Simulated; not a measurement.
# Bi2Fe2O6, r2SCAN +U: a self-consistent calculation at fixed positions

Program: an electronic-structure code (development build), plane waves with its own PAW datasets. The cell matches entry 2102909 of the Crystallography Open Database, at 0.979 times its volume per atom.

## Input

Lengths are in Å, energies in eV and positions fractional. Keys for the starting density, mixing and convergence are left out.

```yaml
crystal:
  lattice:
    - [2.7695502, 1.59900391, 4.59019478]
    - [-2.7695502, 1.59900391, 4.59019478]
    - [0.0, -3.1979979, 4.59019478]
  atoms:
    - { symbol: Bi, position: [0.0, 0.0, 0.0] }
    - { symbol: Bi, position: [0.5, 0.5, 0.5] }
    - { symbol: Fe, position: [0.22021, 0.22021, 0.22021] }
    - { symbol: Fe, position: [0.72021, 0.72021, 0.72021] }
    - { symbol: O, position: [0.39873, 0.52303, 0.93373] }
    - { symbol: O, position: [0.93373, 0.39873, 0.52303] }
    - { symbol: O, position: [0.52303, 0.93373, 0.39873] }
    - { symbol: O, position: [0.43373, 0.02303, 0.89873] }
    - { symbol: O, position: [0.02303, 0.89873, 0.43373] }
    - { symbol: O, position: [0.89873, 0.43373, 0.02303] }
kpoints:
  mp_grid: { grid: [4, 4, 4], shift: [0.5, 0.5, 0.5] }
magnetization:
  spin_polarized: true
scf:
  occupations: { method: fermi_dirac, width: 0.06 }
hamiltonian:
  pseudopotentials: { kind: paw }
  xc: r2scan
  hubbard:
    projectors: all-electron-ortho-atomic
    sites: [{ species: Fe, l: d, u_eff: 4.04 }]
basis:
  ecutwfc: 500
```

## Result

- Free energy: -37201.5879 eV per cell, -3720.1588 eV per atom (its zero depends on the PAW datasets)
- Energy extrapolated to zero smearing: -37201.5879 eV per cell
- Valence electrons: 98
- k-points at the start of the run: 32 (the crystal's symmetry wasn't imposed)
- Spin: collinear
- Total spin moment of the cell: about 0.0 μB

Electrons near each atom are the smooth valence density's integral over a sphere (radii in Å: Bi 1.40, Fe 1.40, O 0.95). The spheres may overlap, only waves up to 11 Å⁻¹ are summed, and the values aren't ionic charges. The spin moments are the program's own, from other spheres that don't overlap.

| Atom | Electrons | Spin moment, μB |
|---|---|---|
| Bi 1 | 12.67 | 0.00 |
| Bi 2 | 12.67 | 0.00 |
| Fe 3 | 15.88 | 3.93 |
| Fe 4 | 15.88 | -3.93 |
| O 5 | 5.76 | 0.04 |
| O 6 | 5.76 | 0.04 |
| O 7 | 5.76 | 0.04 |
| O 8 | 5.76 | -0.04 |
| O 9 | 5.76 | -0.04 |
| O 10 | 5.76 | -0.04 |

Long-wave Fourier components of the smooth valence density, as its integral over the cell times exp(-iG·r), in electrons:

| h k l | d, Å | Re | Im |
|---|---|---|---|
| 1 1 0 | 3.936 | -9.70 | -16.0 |
| 0 1 1 | 3.936 | -9.70 | -16.0 |
| 1 0 1 | 3.936 | -9.70 | -16.0 |
| 1 2 1 | 2.797 | 25.8 | 8.49 |
| 2 1 1 | 2.797 | 25.8 | 8.49 |
| 1 1 2 | 2.797 | 25.8 | 8.49 |
| 0 1 -1 | 2.770 | 26.1 | 0.00 |
| 1 0 -1 | 2.770 | 26.1 | 0.00 |
| 1 -1 0 | 2.770 | 26.1 | 0.00 |
| 1 2 0 | 2.371 | -8.64 | 6.68 |
| 2 1 0 | 2.371 | 8.64 | -6.68 |
| 0 2 1 | 2.371 | 8.64 | -6.68 |
| 2 0 1 | 2.371 | -8.64 | 6.68 |
| 0 1 2 | 2.371 | -8.64 | 6.68 |

This state isn't known to be the ground state.
